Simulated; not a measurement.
# BaMoP2O8, RPBE: a self-consistent calculation at fixed positions

Program: an electronic-structure code (development build), plane waves with its own PAW datasets. The cell is disordered. It was generated, and needn't be a real material.

## Input

Lengths are in Å, energies in eV and positions fractional. Keys for the starting density, mixing and convergence are left out.

```yaml
crystal:
  lattice:
    - [5.475815, 0.087236, -0.581183]
    - [-0.414797, 6.027943, 0.152622]
    - [0.218848, -0.492012, 5.719863]
  atoms:
    - { symbol: Ba, position: [0.092937, 0.448342, 0.093485] }
    - { symbol: Mo, position: [0.562684, 0.507825, 0.682107] }
    - { symbol: P, position: [0.207071, 0.948732, 0.082106] }
    - { symbol: P, position: [0.579612, 0.163387, 0.995757] }
    - { symbol: O, position: [0.568187, 0.800597, 0.025186] }
    - { symbol: O, position: [0.799163, 0.219409, 0.445708] }
    - { symbol: O, position: [0.280302, 0.112266, 0.654174] }
    - { symbol: O, position: [0.870639, 0.849506, 0.81211] }
    - { symbol: O, position: [0.44475, 0.180504, 0.370018] }
    - { symbol: O, position: [0.643907, 0.624884, 0.281532] }
    - { symbol: O, position: [0.527443, 0.909222, 0.544954] }
    - { symbol: O, position: [0.2026, 0.771925, 0.696131] }
kpoints:
  mp_grid: { grid: [4, 3, 3], shift: [0.5, 0.5, 0.5] }
magnetization:
  spin_polarized: false
scf:
  occupations: { method: fermi_dirac, width: 0.0218 }
  lower_state_search: "off"
hamiltonian:
  pseudopotentials: { kind: paw }
  xc: rpbe
basis:
  ecutwfc: 420
```

## Result

- Free energy: -16964.9260 eV per cell, -1413.7438 eV per atom (its zero depends on the PAW datasets)
- Energy extrapolated to zero smearing: -16964.9153 eV per cell
- Valence electrons: 82
- k-points at the start of the run: 18
- Spin: not polarised

Electrons near each atom are the smooth valence density's integral over a sphere (radii in Å: Ba 1.40, Mo 1.40, P 1.39, O 0.95). The spheres may overlap, only waves up to 11 Å⁻¹ are summed, and the values aren't ionic charges.

| Atom | Electrons |
|---|---|
| Ba 1 | 7.36 |
| Mo 2 | 11.89 |
| P 3 | 4.03 |
| P 4 | 4.05 |
| O 5 | 5.33 |
| O 6 | 5.27 |
| O 7 | 5.24 |
| O 8 | 5.27 |
| O 9 | 5.32 |
| O 10 | 5.30 |
| O 11 | 5.18 |
| O 12 | 5.27 |

Long-wave Fourier components of the smooth valence density, as its integral over the cell times exp(-iG·r), in electrons:

| h k l | d, Å | Re | Im |
|---|---|---|---|
| 0 1 0 | 6.021 | 1.14 | 4.43 |
| 0 0 1 | 5.719 | -4.95 | 9.03 |
| 1 0 0 | 5.484 | -19.6 | 3.23 |
| 0 1 -1 | 4.293 | 6.23 | 5.84 |
| 1 -1 0 | 4.181 | 3.44 | -5.20 |
| 1 0 -1 | 4.109 | 6.21 | -0.35 |
| 0 1 1 | 4.015 | -10.2 | 9.60 |
| 1 1 0 | 3.939 | -1.79 | -7.27 |
| 1 0 1 | 3.823 | 12.5 | -3.38 |
| 1 1 -1 | 3.400 | -4.45 | -6.24 |
| 1 -1 -1 | 3.389 | -4.26 | -0.60 |
| 1 -1 1 | 3.361 | 7.40 | 13.1 |
| 1 1 1 | 3.108 | -7.98 | 12.5 |
| 0 2 0 | 3.011 | -2.64 | -0.88 |

This state isn't known to be the ground state.
